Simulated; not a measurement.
# Pt4Eu2, PBE: a self-consistent calculation at fixed positions

Program: an electronic-structure code (development build), plane waves with its own PAW datasets. The cell matches entry 1524316 of the Crystallography Open Database, at 0.990 times its volume per atom.

## Input

Lengths are in Å, energies in eV and positions fractional. Keys for the starting density, mixing and convergence are left out.

```yaml
crystal:
  lattice:
    - [0.0, 3.852705, 3.852705]
    - [3.852705, 0.0, 3.852705]
    - [3.852705, 3.852705, 0.0]
  atoms:
    - { symbol: Pt, position: [0.625, 0.625, 0.625] }
    - { symbol: Pt, position: [0.125, 0.625, 0.625] }
    - { symbol: Pt, position: [0.625, 0.625, 0.125] }
    - { symbol: Pt, position: [0.625, 0.125, 0.625] }
    - { symbol: Eu, position: [0.0, 0.0, 0.0] }
    - { symbol: Eu, position: [0.25, 0.25, 0.25] }
kpoints:
  mp_grid: { grid: [4, 4, 4], shift: [0.0, 0.0, 0.0] }
magnetization:
  spin_polarized: false
scf:
  occupations: { method: fermi_dirac }
  lower_state_search: "off"
hamiltonian:
  pseudopotentials: { kind: paw }
  xc: pbe
basis:
  ecutwfc: 420
```

## Result

- Free energy: -67618.2731 eV per cell, -11269.7122 eV per atom (its zero depends on the PAW datasets)
- Energy extrapolated to zero smearing: -67617.4353 eV per cell
- Valence electrons: 106
- k-points at the start of the run: 8
- Spin: not polarised

Electrons near each atom are the smooth valence density's integral over a sphere (radii in Å: Pt 1.40, Eu 1.40). The spheres may overlap, only waves up to 11 Å⁻¹ are summed, and the values aren't ionic charges.

| Atom | Electrons |
|---|---|
| Pt 1 | 17.08 |
| Pt 2 | 17.08 |
| Pt 3 | 17.08 |
| Pt 4 | 17.08 |
| Eu 5 | 14.81 |
| Eu 6 | 14.81 |

Long-wave Fourier components of the smooth valence density, as its integral over the cell times exp(-iG·r), in electrons:

| h k l | d, Å | Re | Im |
|---|---|---|---|
| 0 0 1 | 4.449 | -7.37 | 7.37 |
| 0 1 0 | 4.449 | -7.37 | 7.37 |
| 1 0 0 | 4.449 | -7.37 | 7.37 |
| 1 1 1 | 4.449 | -7.37 | -7.37 |
| 1 2 1 | 2.724 | 17.4 | 0.00 |
| 2 1 1 | 2.724 | 17.4 | 0.00 |
| 0 1 -1 | 2.724 | 17.4 | 0.00 |
| 1 0 -1 | 2.724 | 17.4 | 0.00 |
| 1 1 2 | 2.724 | 17.4 | 0.00 |
| 1 -1 0 | 2.724 | 17.4 | 0.00 |
| 0 2 1 | 2.323 | 18.7 | 18.7 |
| 1 2 2 | 2.323 | 18.7 | -18.7 |
| 2 0 1 | 2.323 | 18.7 | 18.7 |
| 2 1 2 | 2.323 | 18.7 | -18.7 |

This state isn't known to be the ground state.
